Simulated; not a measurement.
# Pb4Sn2As4, PBE with spin-orbit coupling: a self-consistent calculation at fixed positions

Program: an electronic-structure code (development build), plane waves with its own PAW datasets. The cell is a known structure type with other elements put in, at an estimated volume. It was generated, and needn't be a real material.

## Input

Lengths are in Å, energies in eV and positions fractional. Keys for the starting density, mixing and convergence are left out.

```yaml
crystal:
  lattice:
    - [0.0, 0.0, 6.505843]
    - [6.548016, -3.492837, 3.252921]
    - [6.548016, 3.492837, -3.252921]
  atoms:
    - { symbol: Pb, position: [0.3417, 0.0125, 0.6959] }
    - { symbol: Pb, position: [0.6583, 0.9875, 0.3041] }
    - { symbol: Pb, position: [0.1583, 0.6959, 0.0125] }
    - { symbol: Pb, position: [0.8417, 0.3041, 0.9875] }
    - { symbol: Sn, position: [0.25, 0.5, 0.5] }
    - { symbol: Sn, position: [0.75, 0.5, 0.5] }
    - { symbol: As, position: [0.3189, 0.7838, 0.4216] }
    - { symbol: As, position: [0.6811, 0.2162, 0.5784] }
    - { symbol: As, position: [0.1811, 0.4216, 0.7838] }
    - { symbol: As, position: [0.8189, 0.5784, 0.2162] }
kpoints:
  mp_grid: { grid: [4, 3, 3], shift: [0.0, 0.0, 0.0] }
magnetization:
  noncollinear: true
  spin_orbit: true
scf:
  occupations: { method: fermi_dirac }
hamiltonian:
  pseudopotentials: { kind: paw_fr }
  xc: pbe
basis:
  ecutwfc: 420
```

## Result

- Free energy: -79254.2830 eV per cell, -7925.4283 eV per atom (its zero depends on the PAW datasets)
- Energy extrapolated to zero smearing: -79254.1903 eV per cell
- Valence electrons: 144
- k-points at the start of the run: 14
- Spin: spinor wavefunctions, with every site's spin moment under 0.01 μB

Electrons near each atom are the smooth valence density's integral over a sphere (radii in Å: Pb 1.40, Sn 1.40, As 1.40). The spheres may overlap, only waves up to 11 Å⁻¹ are summed, and the values aren't ionic charges.

| Atom | Electrons |
|---|---|
| Pb 1 | 11.88 |
| Pb 2 | 11.88 |
| Pb 3 | 11.88 |
| Pb 4 | 11.88 |
| Sn 5 | 12.67 |
| Sn 6 | 12.67 |
| As 7 | 14.14 |
| As 8 | 14.14 |
| As 9 | 14.14 |
| As 10 | 14.14 |

Long-wave Fourier components of the smooth valence density, as its integral over the cell times exp(-iG·r), in electrons:

| h k l | d, Å | Re | Im |
|---|---|---|---|
| 0 1 1 | 6.548 | 27.1 | 0.00 |
| 0 0 1 | 6.164 | -26.4 | 0.00 |
| 0 1 0 | 6.164 | -26.4 | 0.00 |
| 1 0 -2 | 3.851 | -10.5 | 0.00 |
| 1 1 1 | 3.851 | -10.5 | 0.00 |
| 1 2 0 | 3.851 | 10.5 | 0.00 |
| 1 -1 -1 | 3.851 | 10.5 | 0.00 |
| 0 1 2 | 3.702 | -30.2 | 0.00 |
| 0 2 1 | 3.702 | -30.2 | 0.00 |
| 0 1 -1 | 3.493 | -24.1 | 0.00 |
| 0 2 2 | 3.274 | -46.6 | 0.00 |
| 2 1 -1 | 3.253 | 57.3 | 0.00 |
| 0 0 2 | 3.082 | 12.5 | 0.00 |
| 0 2 0 | 3.082 | 12.5 | 0.00 |

This state isn't known to be the ground state.
